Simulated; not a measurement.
# MnLi4O6, PBE: a self-consistent calculation at fixed positions

Program: an electronic-structure code (development build), plane waves with its own PAW datasets. The cell is a crystal's, with a point defect. It was generated, and needn't be a real material.

## Input

Lengths are in Å, energies in eV and positions fractional. Keys for the starting density, mixing and convergence are left out.

```yaml
crystal:
  lattice:
    - [2.442872, 4.177819, -0.051846]
    - [2.496005, -4.208528, 0.012982]
    - [1.706724, 0.025637, -4.732522]
  atoms:
    - { symbol: Mn, position: [0.15018, 0.804265, 0.009857] }
    - { symbol: Li, position: [0.514125, 0.517122, 0.988951] }
    - { symbol: Li, position: [0.99833, 0.974919, 0.508584] }
    - { symbol: Li, position: [0.669384, 0.369729, 0.492382] }
    - { symbol: Li, position: [0.356541, 0.664675, 0.512658] }
    - { symbol: O, position: [0.209616, 0.21934, 0.800668] }
    - { symbol: O, position: [0.790922, 0.795764, 0.196556] }
    - { symbol: O, position: [0.545724, 0.933106, 0.807496] }
    - { symbol: O, position: [0.081803, 0.425671, 0.211891] }
    - { symbol: O, position: [0.448146, 0.079445, 0.213296] }
    - { symbol: O, position: [0.92024, 0.554515, 0.791135] }
kpoints:
  mp_grid: { grid: [5, 5, 4], shift: [0.5, 0.5, 0.0] }
magnetization:
  spin_polarized: false
scf:
  occupations: { method: fermi_dirac }
  lower_state_search: "off"
hamiltonian:
  pseudopotentials: { kind: paw }
  xc: pbe
basis:
  ecutwfc: 420
```

## Result

- Free energy: -8120.4932 eV per cell, -738.2267 eV per atom (its zero depends on the PAW datasets)
- Energy extrapolated to zero smearing: -8120.3665 eV per cell
- Valence electrons: 63
- k-points at the start of the run: 51
- Spin: not polarised

Electrons near each atom are the smooth valence density's integral over a sphere (radii in Å: Mn 1.40, Li 1.40, O 0.95). The spheres may overlap, only waves up to 11 Å⁻¹ are summed, and the values aren't ionic charges.

| Atom | Electrons |
|---|---|
| Mn 1 | 16.52 |
| Li 2 | 4.02 |
| Li 3 | 3.14 |
| Li 4 | 3.26 |
| Li 5 | 3.26 |
| O 6 | 5.51 |
| O 7 | 5.59 |
| O 8 | 5.59 |
| O 9 | 5.55 |
| O 10 | 5.47 |
| O 11 | 5.55 |

Long-wave Fourier components of the smooth valence density, as its integral over the cell times exp(-iG·r), in electrons:

| h k l | d, Å | Re | Im |
|---|---|---|---|
| 0 0 1 | 4.718 | 17.1 | -0.61 |
| 1 -1 0 | 4.193 | -7.28 | -9.71 |
| 0 1 0 | 4.084 | 3.51 | 10.8 |
| 1 0 0 | 4.026 | 6.29 | -9.37 |
| 0 1 1 | 3.678 | 4.76 | 9.37 |
| 1 0 1 | 3.673 | 6.15 | -9.16 |
| 1 -1 1 | 3.159 | -4.87 | -7.84 |
| 1 -1 -1 | 3.110 | -4.95 | -7.61 |
| 0 1 -1 | 2.714 | 1.29 | 9.54 |
| 1 0 -1 | 2.681 | 3.03 | -7.12 |
| 1 1 1 | 2.441 | 4.45 | 2.27 |
| 1 -2 0 | 2.411 | -4.40 | 1.72 |
| 1 0 2 | 2.381 | 1.99 | -7.88 |
| 2 -1 0 | 2.375 | -1.12 | -0.06 |

This state isn't known to be the ground state.
